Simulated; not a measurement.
# GeCl2, r2SCAN: a self-consistent calculation at fixed positions

Program: an electronic-structure code (development build), plane waves with its own PAW datasets. The system is an isolated atom, molecule or cluster in a periodic box.

## Input

Lengths are in Å, energies in eV and positions fractional. Keys for the starting density, mixing and convergence are left out.

```yaml
crystal:
  lattice:
    - [12.204163, 0.0, 0.0]
    - [0.0, 12.204163, 0.0]
    - [0.0, 0.0, 12.204163]
  atoms:
    - { symbol: Ge, position: [0.5, 0.5, 0.5], spin: 1.0 }
    - { symbol: Cl, position: [0.639591158, 0.5, 0.596838647] }
    - { symbol: Cl, position: [0.360408842, 0.5, 0.596838647] }
kpoints:
  mp_grid: { grid: [1, 1, 1], shift: [0.0, 0.0, 0.0] }
magnetization:
  spin_polarized: true
scf:
  occupations: { method: fermi_dirac, width: 0.012 }
hamiltonian:
  pseudopotentials: { kind: paw }
  xc: r2scan
basis:
  ecutwfc: 500
total_charge: 1
```

## Result

- Free energy: -6463.8743 eV per cell, -2154.6248 eV per atom (its zero depends on the PAW datasets)
- Energy extrapolated to zero smearing: -6463.8743 eV per cell
- Valence electrons: 27
- k-points at the start of the run: 1
- Spin: collinear
- Total spin moment of the cell: about 1.0 μB

Electrons near each atom are the smooth valence density's integral over a sphere (radii in Å: Ge 1.40, Cl 1.28). The spheres may overlap, only waves up to 11 Å⁻¹ are summed, and the values aren't ionic charges. The spin moments are the program's own, from other spheres that don't overlap.

| Atom | Electrons | Spin moment, μB |
|---|---|---|
| Ge 1 | 12.93 | 0.16 |
| Cl 2 | 6.16 | 0.17 |
| Cl 3 | 6.16 | 0.17 |

Long-wave Fourier components of the smooth valence density, as its integral over the cell times exp(-iG·r), in electrons:

| h k l | d, Å | Re | Im |
|---|---|---|---|
| 0 0 1 | 12.204 | -23.8 | 7.54 |
| 0 1 0 | 12.204 | -26.1 | 0.00 |
| 1 0 0 | 12.204 | -21.4 | 0.00 |
| 0 1 1 | 8.630 | 23.0 | -7.22 |
| 0 1 -1 | 8.630 | 23.0 | 7.22 |
| 1 0 1 | 8.630 | 19.3 | -4.72 |
| 1 0 -1 | 8.630 | 19.3 | 4.72 |
| 1 1 0 | 8.630 | 20.8 | 0.00 |
| 1 -1 0 | 8.630 | 20.8 | 0.00 |
| 1 1 1 | 7.046 | -18.8 | 4.51 |
| 1 1 -1 | 7.046 | -18.8 | -4.51 |
| 1 -1 1 | 7.046 | -18.8 | 4.51 |
| 1 -1 -1 | 7.046 | -18.8 | -4.51 |
| 0 0 2 | 6.102 | 16.2 | -11.0 |

This state isn't known to be the ground state.
